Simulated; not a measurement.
# Pt4Sb4Se4, r2SCAN: a self-consistent calculation at fixed positions

Program: an electronic-structure code (development build), plane waves with its own PAW datasets. The cell is a known structure type with other elements put in, at an estimated volume. It was generated, and needn't be a real material.

## Input

Lengths are in Å, energies in eV and positions fractional. Keys for the starting density, mixing and convergence are left out.

```yaml
crystal:
  lattice:
    - [6.433893, 0.0, 0.0]
    - [0.0, 6.433893, 0.0]
    - [0.0, 0.0, 6.433893]
  atoms:
    - { symbol: Pt, position: [0.2539, 0.7461, 0.2461] }
    - { symbol: Pt, position: [0.2461, 0.2539, 0.7461] }
    - { symbol: Pt, position: [0.7539, 0.7539, 0.7539] }
    - { symbol: Pt, position: [0.7461, 0.2461, 0.2539] }
    - { symbol: Sb, position: [0.12677, 0.12677, 0.12677] }
    - { symbol: Sb, position: [0.37323, 0.87323, 0.62677] }
    - { symbol: Sb, position: [0.62677, 0.37323, 0.87323] }
    - { symbol: Sb, position: [0.87323, 0.62677, 0.37323] }
    - { symbol: Se, position: [0.63232, 0.86768, 0.13232] }
    - { symbol: Se, position: [0.86768, 0.13232, 0.63232] }
    - { symbol: Se, position: [0.13232, 0.63232, 0.86768] }
    - { symbol: Se, position: [0.36768, 0.36768, 0.36768] }
kpoints:
  mp_grid: { grid: [3, 3, 3], shift: [0.0, 0.0, 0.0] }
magnetization:
  spin_polarized: false
scf:
  occupations: { method: fermi_dirac }
  lower_state_search: "off"
hamiltonian:
  pseudopotentials: { kind: paw }
  xc: r2scan
basis:
  ecutwfc: 500
```

## Result

- Free energy: -98061.7549 eV per cell, -8171.8129 eV per atom (its zero depends on the PAW datasets)
- Energy extrapolated to zero smearing: -98061.6616 eV per cell
- Valence electrons: 196
- k-points at the start of the run: 4
- Spin: not polarised

Electrons near each atom are the smooth valence density's integral over a sphere (radii in Å: Pt 1.40, Sb 1.40, Se 1.40). The spheres may overlap, only waves up to 11 Å⁻¹ are summed, and the values aren't ionic charges.

| Atom | Electrons |
|---|---|
| Pt 1 | 17.04 |
| Pt 2 | 17.04 |
| Pt 3 | 17.04 |
| Pt 4 | 17.04 |
| Sb 5 | 13.09 |
| Sb 6 | 13.09 |
| Sb 7 | 13.09 |
| Sb 8 | 13.09 |
| Se 9 | 15.05 |
| Se 10 | 15.05 |
| Se 11 | 15.05 |
| Se 12 | 15.05 |

Long-wave Fourier components of the smooth valence density, as the integral over the cell of the density times exp(-iG·r), in electrons:

| h k l | d, Å | Re | Im |
|---|---|---|---|
| 0 1 1 | 4.549 | 0.00 | 4.75 |
| 0 1 -1 | 4.549 | 0.00 | 4.75 |
| 1 0 1 | 4.549 | 0.00 | 4.75 |
| 1 0 -1 | 4.549 | 0.00 | -4.75 |
| 1 1 0 | 4.549 | 0.00 | 4.75 |
| 1 -1 0 | 4.549 | 0.00 | 4.75 |
| 1 1 1 | 3.715 | -0.90 | -16.6 |
| 1 1 -1 | 3.715 | -0.90 | 16.6 |
| 1 -1 1 | 3.715 | -0.90 | 16.6 |
| 1 -1 -1 | 3.715 | -0.90 | -16.6 |
| 0 0 2 | 3.217 | -51.2 | 0.00 |
| 0 2 0 | 3.217 | -51.2 | 0.00 |
| 2 0 0 | 3.217 | -51.2 | 0.00 |
| 0 1 2 | 2.877 | 0.00 | -52.1 |

This state isn't known to be the ground state.
